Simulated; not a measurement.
# PdO6Sm3, PBE: a self-consistent calculation at fixed positions

Program: an electronic-structure code (development build), plane waves with its own PAW datasets. The cell is a known structure type with other elements put in, then strained and with its atoms displaced. It was generated, and needn't be a real material.

## Input

Lengths are in Å, energies in eV and positions fractional. Keys for the starting density, mixing and convergence are left out.

```yaml
crystal:
  lattice:
    - [3.567083, 0.03884, -0.001007]
    - [-0.018635, 5.396464, 0.019689]
    - [-1.524151, -0.124648, 6.673263]
  atoms:
    - { symbol: Pd, position: [0.001737, 0.996669, 0.003297] }
    - { symbol: O, position: [0.129128, 0.80173, 0.796935] }
    - { symbol: O, position: [0.869167, 0.202194, 0.207978] }
    - { symbol: O, position: [0.151855, 0.304538, 0.883101] }
    - { symbol: O, position: [0.845385, 0.697609, 0.118186] }
    - { symbol: Sm, position: [0.000375, 0.997546, 0.500773] }
    - { symbol: Sm, position: [0.394581, 0.475336, 0.235755] }
    - { symbol: Sm, position: [0.60245, 0.520519, 0.765251] }
    - { symbol: O, position: [0.485362, 0.74973, 0.47478] }
    - { symbol: O, position: [0.507586, 0.264769, 0.519248] }
kpoints:
  mp_grid: { grid: [5, 4, 3], shift: [0.5, 0.0, 0.5] }
magnetization:
  spin_polarized: false
scf:
  occupations: { method: fermi_dirac }
  lower_state_search: "off"
hamiltonian:
  pseudopotentials: { kind: paw }
  xc: pbe
basis:
  ecutwfc: 420
```

## Result

- Free energy: -35108.9501 eV per cell, -3510.8950 eV per atom (its zero depends on the PAW datasets)
- Energy extrapolated to zero smearing: -35108.0082 eV per cell
- Valence electrons: 102
- k-points at the start of the run: 31
- Spin: not polarised

Electrons near each atom are the smooth valence density's integral over a sphere (radii in Å: Pd 1.40, O 0.95, Sm 1.40). The spheres may overlap, only waves up to 11 Å⁻¹ are summed, and the values aren't ionic charges.

| Atom | Electrons |
|---|---|
| Pd 1 | 18.03 |
| O 2 | 5.75 |
| O 3 | 5.75 |
| O 4 | 5.69 |
| O 5 | 5.70 |
| Sm 6 | 13.95 |
| Sm 7 | 13.99 |
| Sm 8 | 13.97 |
| O 9 | 5.76 |
| O 10 | 5.76 |

Long-wave Fourier components of the smooth valence density, as its integral over the cell times exp(-iG·r), in electrons:

| h k l | d, Å | Re | Im |
|---|---|---|---|
| 0 0 1 | 6.673 | 5.38 | -0.58 |
| 0 1 0 | 5.396 | 2.22 | 0.20 |
| 0 1 -1 | 4.222 | 4.25 | 0.50 |
| 0 1 1 | 4.170 | -4.99 | -0.03 |
| 1 0 0 | 3.477 | 9.25 | -0.45 |
| 1 0 -1 | 3.411 | 16.7 | 0.14 |
| 0 0 2 | 3.337 | 5.21 | 0.10 |
| 1 1 0 | 2.929 | 32.1 | 0.38 |
| 1 -1 0 | 2.917 | 35.0 | -0.56 |
| 1 1 -1 | 2.897 | -9.89 | -0.09 |
| 1 -1 -1 | 2.869 | -5.01 | -0.19 |
| 0 1 -2 | 2.854 | 31.5 | 1.07 |
| 1 0 1 | 2.836 | 16.3 | -0.04 |
| 0 1 2 | 2.822 | 33.1 | 0.11 |

This state isn't known to be the ground state.
